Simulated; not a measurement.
# PdCs2I6, ωPBEh: a self-consistent calculation at fixed positions

Program: an electronic-structure code (development build), plane waves with its own PAW datasets. The cell is strained, with displaced atoms. It was generated, and needn't be a real material.

## Input

Lengths are in Å, energies in eV and positions fractional. Keys for the starting density, mixing and convergence are left out.

```yaml
crystal:
  lattice:
    - [-4.457828, 4.621346, 4.714393]
    - [4.591202, -4.472546, 4.69939]
    - [4.627092, 4.64181, -4.569667]
  atoms:
    - { symbol: Pd, position: [0.99347, 0.993101, 0.998136] }
    - { symbol: Cs, position: [0.765312, 0.247473, 0.513181] }
    - { symbol: Cs, position: [0.247794, 0.750552, 0.506498] }
    - { symbol: I, position: [0.792215, 0.78384, 0.574489] }
    - { symbol: I, position: [0.783281, 0.193837, 0.991632] }
    - { symbol: I, position: [0.219532, 0.212523, 0.425666] }
    - { symbol: I, position: [0.221158, 0.801625, 0.005515] }
    - { symbol: I, position: [0.658514, 0.6476, 0.005692] }
    - { symbol: I, position: [0.347816, 0.35595, 0.002421] }
kpoints:
  mp_grid: { grid: [2, 2, 2], shift: [0, 0, 0] }
magnetization:
  spin_polarized: false
scf:
  occupations: { method: fermi_dirac, width: 0.122 }
hamiltonian:
  pseudopotentials: { kind: paw }
  xc: wpbeh
basis:
  ecutwfc: 420
```

## Result

The hybrid ran on the mesh above. Its free energy and density were then corrected to a 3×3×3 mesh, by adding the change that a PBE run showed between the two meshes.

- Free energy: -63406.8856 eV per cell, -7045.2095 eV per atom (its zero depends on the PAW datasets)
- Valence electrons: 138
- k-points at the start of the run: 8
- Spin: not polarised

Electrons near each atom are the smooth valence density's integral over a sphere (radii in Å: Pd 1.40, Cs 1.40, I 1.40). The spheres may overlap, only waves up to 11 Å⁻¹ are summed, and the values aren't ionic charges.

| Atom | Electrons |
|---|---|
| Pd 1 | 17.11 |
| Cs 2 | 6.67 |
| Cs 3 | 6.67 |
| I 4 | 15.06 |
| I 5 | 15.09 |
| I 6 | 15.05 |
| I 7 | 15.08 |
| I 8 | 14.97 |
| I 9 | 14.98 |

Long-wave Fourier components of the smooth valence density, as its integral over the cell times exp(-iG·r), in electrons:

| h k l | d, Å | Re | Im |
|---|---|---|---|
| 1 0 0 | 6.701 | 12.9 | 0.62 |
| 0 1 0 | 6.674 | 14.9 | 1.13 |
| 0 0 1 | 6.649 | 35.8 | 0.56 |
| 0 1 -1 | 6.499 | 13.4 | 0.35 |
| 1 0 -1 | 6.493 | 13.0 | -0.06 |
| 1 -1 0 | 6.414 | 36.6 | -0.38 |
| 1 1 -1 | 4.704 | 49.2 | -0.06 |
| 1 -1 1 | 4.628 | 4.22 | -0.32 |
| 1 -1 -1 | 4.606 | 5.43 | 2.37 |
| 1 1 0 | 3.918 | 17.1 | 1.66 |
| 1 0 1 | 3.891 | -12.4 | 1.98 |
| 0 1 1 | 3.879 | -7.35 | 1.33 |
| 2 0 -1 | 3.797 | 15.5 | -0.04 |
| 0 2 -1 | 3.789 | 20.7 | 1.82 |

This state isn't known to be the ground state.
